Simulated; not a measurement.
# O10La3Re2, r2SCAN: a self-consistent calculation at fixed positions

Program: an electronic-structure code (development build), plane waves with its own PAW datasets. The cell matches entry 1530887 of the Crystallography Open Database, at 1.029 times its volume per atom.

## Input

Lengths are in Å, energies in eV and positions fractional. Keys for the starting density, mixing and convergence are left out.

```yaml
crystal:
  lattice:
    - [3.988255, 3.970588, 0.0]
    - [3.988255, -3.970588, 0.0]
    - [3.08557, 0.0, -6.486505]
  atoms:
    - { symbol: O, position: [0.6754, 0.6754, 0.5267] }
    - { symbol: O, position: [0.3246, 0.3246, 0.4733] }
    - { symbol: O, position: [0.9037, 0.9037, 0.7189] }
    - { symbol: O, position: [0.0963, 0.0963, 0.2811] }
    - { symbol: La, position: [0.25651, 0.74349, 0.5] }
    - { symbol: La, position: [0.74349, 0.25651, 0.5] }
    - { symbol: O, position: [0.4013, 0.8717, 0.7878] }
    - { symbol: O, position: [0.1283, 0.5987, 0.2122] }
    - { symbol: O, position: [0.5987, 0.1283, 0.2122] }
    - { symbol: O, position: [0.8717, 0.4013, 0.7878] }
    - { symbol: La, position: [0.0, 0.0, 0.0] }
    - { symbol: Re, position: [0.63546, 0.63546, 0.82572] }
    - { symbol: Re, position: [0.36454, 0.36454, 0.17428] }
    - { symbol: O, position: [0.6455, 0.6455, 0.0978] }
    - { symbol: O, position: [0.3545, 0.3545, 0.9022] }
kpoints:
  mp_grid: { grid: [4, 4, 3], shift: [0.5, 0.5, 0.5] }
magnetization:
  spin_polarized: false
scf:
  occupations: { method: fermi_dirac }
  lower_state_search: "off"
hamiltonian:
  pseudopotentials: { kind: paw }
  xc: r2scan
basis:
  ecutwfc: 500
```

## Result

- Free energy: -46258.1648 eV per cell, -3083.8777 eV per atom (its zero depends on the PAW datasets)
- Energy extrapolated to zero smearing: -46258.1022 eV per cell
- Valence electrons: 123
- k-points at the start of the run: 16
- Spin: not polarised

Electrons near each atom are the smooth valence density's integral over a sphere (radii in Å: O 0.95, La 1.40, Re 1.40). The spheres may overlap, only waves up to 11 Å⁻¹ are summed, and the values aren't ionic charges.

| Atom | Electrons |
|---|---|
| O 1 | 5.73 |
| O 2 | 5.73 |
| O 3 | 5.80 |
| O 4 | 5.80 |
| La 5 | 8.12 |
| La 6 | 8.12 |
| O 7 | 5.74 |
| O 8 | 5.74 |
| O 9 | 5.74 |
| O 10 | 5.74 |
| La 11 | 8.09 |
| Re 12 | 14.55 |
| Re 13 | 14.55 |
| O 14 | 5.73 |
| O 15 | 5.73 |

Long-wave Fourier components of the smooth valence density, as its integral over the cell times exp(-iG·r), in electrons:

| h k l | d, Å | Re | Im |
|---|---|---|---|
| 0 0 1 | 6.487 | 4.34 | 0.00 |
| 0 1 0 | 5.335 | -12.8 | 0.00 |
| 1 0 0 | 5.335 | -12.8 | 0.00 |
| 0 1 1 | 4.968 | -21.4 | 0.00 |
| 1 0 1 | 4.968 | -21.4 | 0.00 |
| 1 -1 0 | 3.971 | 25.3 | 0.00 |
| 1 1 1 | 3.950 | 19.3 | 0.00 |
| 1 1 0 | 3.602 | 5.52 | 0.00 |
| 0 1 -1 | 3.597 | 13.9 | 0.00 |
| 1 0 -1 | 3.597 | 13.9 | 0.00 |
| 1 -1 1 | 3.386 | 14.4 | 0.00 |
| 1 -1 -1 | 3.386 | 14.4 | 0.00 |
| 0 1 2 | 3.272 | -0.88 | 0.00 |
| 1 0 2 | 3.272 | -0.88 | 0.00 |

This state isn't known to be the ground state.
